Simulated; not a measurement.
# Cs2ReBr6, r2SCAN: a self-consistent calculation at fixed positions

Program: an electronic-structure code (development build), plane waves with its own PAW datasets. The cell is a known structure type with other elements put in, at an estimated volume. It was generated, and needn't be a real material.

## Input

Lengths are in Å, energies in eV and positions fractional. Keys for the starting density, mixing and convergence are left out.

```yaml
crystal:
  lattice:
    - [0.0, 5.271071, 5.271071]
    - [5.271071, 0.0, 5.271071]
    - [5.271071, 5.271071, 0.0]
  atoms:
    - { symbol: Cs, position: [0.25, 0.25, 0.25] }
    - { symbol: Cs, position: [0.75, 0.75, 0.75] }
    - { symbol: Re, position: [0.0, 0.0, 0.0] }
    - { symbol: Br, position: [0.2306, 0.7694, 0.2306] }
    - { symbol: Br, position: [0.2306, 0.7694, 0.7694] }
    - { symbol: Br, position: [0.7694, 0.2306, 0.7694] }
    - { symbol: Br, position: [0.7694, 0.2306, 0.2306] }
    - { symbol: Br, position: [0.2306, 0.2306, 0.7694] }
    - { symbol: Br, position: [0.7694, 0.7694, 0.2306] }
kpoints:
  mp_grid: { grid: [3, 3, 3], shift: [0.0, 0.0, 0.0] }
magnetization:
  spin_polarized: false
scf:
  occupations: { method: fermi_dirac }
  lower_state_search: "off"
hamiltonian:
  pseudopotentials: { kind: paw }
  xc: r2scan
basis:
  ecutwfc: 500
```

## Result

- Free energy: -39019.8396 eV per cell, -4335.5377 eV per atom (its zero depends on the PAW datasets)
- Energy extrapolated to zero smearing: -39019.6794 eV per cell
- Valence electrons: 75
- k-points at the start of the run: 4
- Spin: not polarised

Electrons near each atom are the smooth valence density's integral over a sphere (radii in Å: Cs 1.40, Re 1.40, Br 1.40). The spheres may overlap, only waves up to 11 Å⁻¹ are summed, and the values aren't ionic charges.

| Atom | Electrons |
|---|---|
| Cs 1 | 6.69 |
| Cs 2 | 6.69 |
| Re 3 | 13.78 |
| Br 4 | 6.20 |
| Br 5 | 6.20 |
| Br 6 | 6.20 |
| Br 7 | 6.20 |
| Br 8 | 6.20 |
| Br 9 | 6.20 |

Long-wave Fourier components of the smooth valence density, as its integral over the cell times exp(-iG·r), in electrons:

| h k l | d, Å | Re | Im |
|---|---|---|---|
| 0 1 0 | 6.087 | 16.8 | 0.00 |
| 1 0 0 | 6.087 | 16.8 | 0.00 |
| 0 0 1 | 6.087 | 16.8 | 0.00 |
| 1 1 1 | 6.087 | 16.8 | 0.00 |
| 0 1 1 | 5.271 | 10.8 | 0.00 |
| 1 0 1 | 5.271 | 10.8 | 0.00 |
| 1 1 0 | 5.271 | 10.8 | 0.00 |
| 1 -1 0 | 3.727 | 10.8 | 0.00 |
| 0 1 -1 | 3.727 | 10.8 | 0.00 |
| 1 0 -1 | 3.727 | 10.8 | 0.00 |
| 1 2 1 | 3.727 | 10.8 | 0.00 |
| 2 1 1 | 3.727 | 10.8 | 0.00 |
| 1 1 2 | 3.727 | 10.8 | 0.00 |
| 0 2 1 | 3.179 | 7.91 | 0.00 |

This state isn't known to be the ground state.
